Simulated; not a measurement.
# W2Se4, r2SCAN with spin-orbit coupling: a self-consistent calculation at fixed positions

Program: an electronic-structure code (development build), plane waves with its own PAW datasets. The cell matches entry 9009146 of the Crystallography Open Database, at 1.038 times its volume per atom.

## Input

Lengths are in Å, energies in eV and positions fractional. Keys for the starting density, mixing and convergence are left out.

```yaml
crystal:
  lattice:
    - [1.665648, 2.884984, 0.0]
    - [-1.665648, 2.884984, 0.0]
    - [0.0, 0.0, 13.132803]
  atoms:
    - { symbol: W, position: [0.33333, 0.33334, 0.25], spin: 1, spin_axis: [0.0, 0.0, 1.0] }
    - { symbol: W, position: [0.66666, 0.66667, 0.75], spin: 1, spin_axis: [0.0, 0.0, 1.0] }
    - { symbol: Se, position: [0.33333, 0.33334, 0.621] }
    - { symbol: Se, position: [0.66666, 0.66667, 0.121] }
    - { symbol: Se, position: [0.33333, 0.33334, 0.879] }
    - { symbol: Se, position: [0.66667, 0.66667, 0.379] }
kpoints:
  mp_grid: { grid: [6, 6, 2], shift: [0.0, 0.0, 0.0] }
magnetization:
  noncollinear: true
  spin_orbit: true
scf:
  occupations: { method: fermi_dirac }
hamiltonian:
  pseudopotentials: { kind: paw_fr }
  xc: r2scan
basis:
  ecutwfc: 500
```

## Result

- Free energy: -42649.0552 eV per cell, -7108.1759 eV per atom (its zero depends on the PAW datasets)
- Energy extrapolated to zero smearing: -42649.0547 eV per cell
- Valence electrons: 92
- k-points at the start of the run: 14
- Spin: spinor wavefunctions, with every site's spin moment under 0.01 μB

Electrons near each atom are the smooth valence density's integral over a sphere (radii in Å: W 1.40, Se 1.40). The spheres may overlap, only waves up to 11 Å⁻¹ are summed, and the values aren't ionic charges.

| Atom | Electrons |
|---|---|
| W 1 | 12.50 |
| W 2 | 12.50 |
| Se 3 | 15.21 |
| Se 4 | 15.21 |
| Se 5 | 15.21 |
| Se 6 | 15.21 |

Long-wave Fourier components of the smooth valence density, as its integral over the cell times exp(-iG·r), in electrons:

| h k l | d, Å | Re | Im |
|---|---|---|---|
| 0 0 2 | 6.566 | -21.1 | 0.00 |
| 0 0 4 | 3.283 | -29.6 | 0.00 |
| 0 1 0 | 2.885 | -28.2 | 0.00 |
| 1 0 0 | 2.885 | -28.2 | 0.00 |
| 1 1 0 | 2.885 | -28.2 | 0.00 |
| 0 1 1 | 2.818 | 13.2 | 0.00 |
| 0 1 -1 | 2.818 | -13.2 | 0.00 |
| 1 0 1 | 2.818 | 13.2 | 0.00 |
| 1 0 -1 | 2.818 | -13.2 | 0.00 |
| 1 1 1 | 2.818 | -13.2 | 0.00 |
| 1 1 -1 | 2.818 | 13.2 | 0.00 |
| 0 1 2 | 2.641 | 5.15 | 0.00 |
| 0 1 -2 | 2.641 | 5.15 | 0.00 |
| 1 0 2 | 2.641 | 5.15 | 0.00 |

This state isn't known to be the ground state.
